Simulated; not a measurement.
# I2Sb2Se4Mn2, PBE: a self-consistent calculation at fixed positions

Program: an electronic-structure code (development build), plane waves with its own PAW datasets. The cell is a slab in vacuum. It was generated, and needn't be a real material.

## Input

Lengths are in Å, energies in eV and positions fractional. Keys for the starting density, mixing and convergence are left out.

```yaml
crystal:
  lattice:
    - [4.090872, 0.0, 0.0]
    - [-2.241878, 6.874572, 0.0]
    - [0.0, 0.0, 18.727694]
  atoms:
    - { symbol: I, position: [0.418739, 0.748823, 0.151803] }
    - { symbol: I, position: [0.681475, 0.288535, 0.239079] }
    - { symbol: Sb, position: [0.360759, 0.625149, 0.358641] }
    - { symbol: Sb, position: [0.666006, 0.409736, 0.039733] }
    - { symbol: Se, position: [0.094116, 0.159551, 0.058289] }
    - { symbol: Se, position: [0.059767, 0.917831, 0.333797] }
    - { symbol: Se, position: [0.378395, 0.741707, 0.481306] }
    - { symbol: Se, position: [0.761253, 0.366335, 0.433311] }
    - { symbol: Mn, position: [0.166611, 0.043817, 0.470433] }
    - { symbol: Mn, position: [0.090715, 0.024233, 0.194769] }
kpoints:
  mp_grid: { grid: [5, 3, 1], shift: [0.5, 0.0, 0.0] }
magnetization:
  spin_polarized: false
scf:
  occupations: { method: fermi_dirac }
  lower_state_search: "off"
hamiltonian:
  pseudopotentials: { kind: paw }
  xc: pbe
basis:
  ecutwfc: 420
```

## Result

- Free energy: -57664.1915 eV per cell, -5766.4192 eV per atom (its zero depends on the PAW datasets)
- Energy extrapolated to zero smearing: -57663.8391 eV per cell
- Valence electrons: 158
- k-points at the start of the run: 8
- Spin: not polarised

Electrons near each atom are the smooth valence density's integral over a sphere (radii in Å: I 1.40, Sb 1.40, Se 1.40, Mn 1.40). The spheres may overlap, only waves up to 11 Å⁻¹ are summed, and the values aren't ionic charges.

| Atom | Electrons |
|---|---|
| I 1 | 15.03 |
| I 2 | 15.03 |
| Sb 3 | 12.95 |
| Sb 4 | 12.93 |
| Se 5 | 14.92 |
| Se 6 | 14.86 |
| Se 7 | 14.96 |
| Se 8 | 14.76 |
| Mn 9 | 13.82 |
| Mn 10 | 14.02 |

Long-wave Fourier components of the smooth valence density, as its integral over the cell times exp(-iG·r), in electrons:

| h k l | d, Å | Re | Im |
|---|---|---|---|
| 0 0 1 | 18.728 | -17.1 | -89.7 |
| 0 0 2 | 9.364 | 19.5 | 3.78 |
| 0 1 0 | 6.875 | 12.7 | -4.54 |
| 0 1 1 | 6.454 | -3.18 | -32.9 |
| 0 1 -1 | 6.454 | -2.31 | -10.2 |
| 0 0 3 | 6.243 | -16.7 | -36.4 |
| 0 1 2 | 5.542 | -19.2 | -14.1 |
| 0 1 -2 | 5.542 | -0.16 | 2.21 |
| 0 0 4 | 4.682 | 14.7 | 13.3 |
| 0 1 3 | 4.622 | -16.0 | -1.69 |
| 0 1 -3 | 4.622 | -16.3 | -20.2 |
| 1 -1 0 | 3.950 | 3.57 | -13.1 |
| 1 0 0 | 3.889 | 1.81 | -18.0 |
| 0 1 4 | 3.870 | 1.47 | -21.1 |

This state isn't known to be the ground state.
